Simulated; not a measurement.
# BiNaF6, PBE: a self-consistent calculation at fixed positions

Program: an electronic-structure code (development build), plane waves with its own PAW datasets. The cell matches entry 1527497 of the Crystallography Open Database, at 1.019 times its volume per atom.

## Input

Lengths are in Å, energies in eV and positions fractional. Keys for the starting density, mixing and convergence are left out.

```yaml
crystal:
  lattice:
    - [5.502295, 0.0, 0.0]
    - [-2.751148, 4.765131, 0.0]
    - [0.0, -3.17675, 5.085025]
  atoms:
    - { symbol: Bi, position: [0.0, 0.0, 0.0] }
    - { symbol: Na, position: [0.5, 0.0, 0.5] }
    - { symbol: F, position: [0.399, 0.214, 0.24] }
    - { symbol: F, position: [0.026, 0.425, 0.24] }
    - { symbol: F, position: [0.815, 0.841, 0.24] }
    - { symbol: F, position: [0.601, 0.786, 0.76] }
    - { symbol: F, position: [0.974, 0.575, 0.76] }
    - { symbol: F, position: [0.185, 0.159, 0.76] }
kpoints:
  mp_grid: { grid: [4, 5, 4], shift: [0.0, 0.5, 0.5] }
magnetization:
  spin_polarized: false
scf:
  occupations: { method: fermi_dirac, width: 0.0316 }
  lower_state_search: "off"
hamiltonian:
  pseudopotentials: { kind: paw }
  xc: pbe
basis:
  ecutwfc: 420
```

## Result

- Free energy: -18733.5236 eV per cell, -2341.6904 eV per atom (its zero depends on the PAW datasets)
- Energy extrapolated to zero smearing: -18733.5236 eV per cell
- Valence electrons: 66
- k-points at the start of the run: 40
- Spin: not polarised

Electrons near each atom are the smooth valence density's integral over a sphere (radii in Å: Bi 1.40, Na 1.40, F 0.96). The spheres may overlap, only waves up to 11 Å⁻¹ are summed, and the values aren't ionic charges.

| Atom | Electrons |
|---|---|
| Bi 1 | 13.14 |
| Na 2 | 8.13 |
| F 3 | 6.66 |
| F 4 | 6.66 |
| F 5 | 6.66 |
| F 6 | 6.66 |
| F 7 | 6.66 |
| F 8 | 6.66 |

Long-wave Fourier components of the smooth valence density, as its integral over the cell times exp(-iG·r), in electrons:

| h k l | d, Å | Re | Im |
|---|---|---|---|
| 0 0 1 | 5.085 | 5.90 | 0.00 |
| 0 1 -1 | 4.548 | 10.4 | 0.00 |
| 1 -1 0 | 4.548 | 10.4 | 0.00 |
| 1 0 0 | 4.548 | 10.4 | 0.00 |
| 0 1 0 | 4.041 | 15.5 | 0.00 |
| 1 -1 1 | 4.041 | 15.5 | 0.00 |
| 1 0 -1 | 4.041 | 15.5 | 0.00 |
| 0 1 -2 | 2.978 | 16.4 | 0.00 |
| 1 -1 -1 | 2.978 | 16.4 | 0.00 |
| 1 0 1 | 2.978 | 16.4 | 0.00 |
| 1 -2 1 | 2.751 | -0.20 | 0.00 |
| 2 -1 0 | 2.751 | -0.20 | 0.00 |
| 1 1 -1 | 2.751 | -0.20 | 0.00 |
| 0 1 1 | 2.570 | -5.68 | 0.00 |

This state isn't known to be the ground state.
